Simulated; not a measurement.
# Os4Ga8, r2SCAN: a self-consistent calculation at fixed positions

Program: an electronic-structure code (development build), plane waves with its own PAW datasets. The cell is a slab in vacuum. It was generated, and needn't be a real material.

## Input

Lengths are in Å, energies in eV and positions fractional. Keys for the starting density, mixing and convergence are left out.

```yaml
crystal:
  lattice:
    - [4.64901, 0.0, 0.0]
    - [2.316615, 4.053948, 0.0]
    - [0.0, 0.0, 23.63391221]
  atoms:
    - { symbol: Os, position: [0.591654, 0.047098, 0.45360266] }
    - { symbol: Os, position: [0.139236, 0.926685, 0.64034731] }
    - { symbol: Os, position: [0.588003, 0.510861, 0.36234002] }
    - { symbol: Os, position: [0.105832, 0.484856, 0.54931517] }
    - { symbol: Ga, position: [0.298276, 0.618908, 0.45420294] }
    - { symbol: Ga, position: [0.823707, 0.608431, 0.63790999] }
    - { symbol: Ga, position: [0.969985, 0.328289, 0.45929139] }
    - { symbol: Ga, position: [0.479252, 0.289673, 0.63317809] }
    - { symbol: Ga, position: [0.935572, 0.853617, 0.36527317] }
    - { symbol: Ga, position: [0.521571, 0.816478, 0.55062854] }
    - { symbol: Ga, position: [0.327807, 0.132519, 0.35965269] }
    - { symbol: Ga, position: [0.79751, 0.136024, 0.5455213] }
kpoints:
  mp_grid: { grid: [5, 5, 1], shift: [0.0, 0.0, 0.0] }
magnetization:
  spin_polarized: false
scf:
  occupations: { method: fermi_dirac }
  lower_state_search: "off"
hamiltonian:
  pseudopotentials: { kind: paw }
  xc: r2scan
efield:
  axis: 3
  dipole_correction: true
basis:
  ecutwfc: 500
```

## Result

- Free energy: -75907.9672 eV per cell, -6325.6639 eV per atom (its zero depends on the PAW datasets)
- Energy extrapolated to zero smearing: -75907.8819 eV per cell
- Valence electrons: 168
- k-points at the start of the run: 13
- Spin: not polarised

Electrons near each atom are the smooth valence density's integral over a sphere (radii in Å: Os 1.40, Ga 1.40). The spheres may overlap, only waves up to 11 Å⁻¹ are summed, and the values aren't ionic charges.

| Atom | Electrons |
|---|---|
| Os 1 | 15.21 |
| Os 2 | 14.82 |
| Os 3 | 14.86 |
| Os 4 | 15.25 |
| Ga 5 | 12.68 |
| Ga 6 | 12.48 |
| Ga 7 | 12.57 |
| Ga 8 | 12.40 |
| Ga 9 | 12.33 |
| Ga 10 | 12.63 |
| Ga 11 | 12.35 |
| Ga 12 | 12.63 |

Long-wave Fourier components of the smooth valence density, as its integral over the cell times exp(-iG·r), in electrons:

| h k l | d, Å | Re | Im |
|---|---|---|---|
| 0 0 1 | 23.634 | -134 | 0.99 |
| 0 0 2 | 11.817 | 55.0 | -1.75 |
| 0 0 3 | 7.878 | 16.5 | 2.07 |
| 0 0 4 | 5.909 | -41.3 | -1.75 |
| 0 0 5 | 4.727 | 19.1 | 0.69 |
| 0 1 0 | 4.054 | -0.51 | -1.94 |
| 1 0 0 | 4.036 | -4.19 | 2.60 |
| 1 1 0 | 4.030 | -3.04 | 8.00 |
| 0 1 1 | 3.996 | -1.23 | 1.46 |
| 0 1 -1 | 3.996 | 3.46 | 4.58 |
| 1 0 1 | 3.979 | 2.57 | 4.36 |
| 1 0 -1 | 3.979 | 3.23 | -9.88 |
| 1 1 1 | 3.972 | 4.83 | -8.33 |
| 1 1 -1 | 3.972 | 3.18 | -6.22 |

This state isn't known to be the ground state.
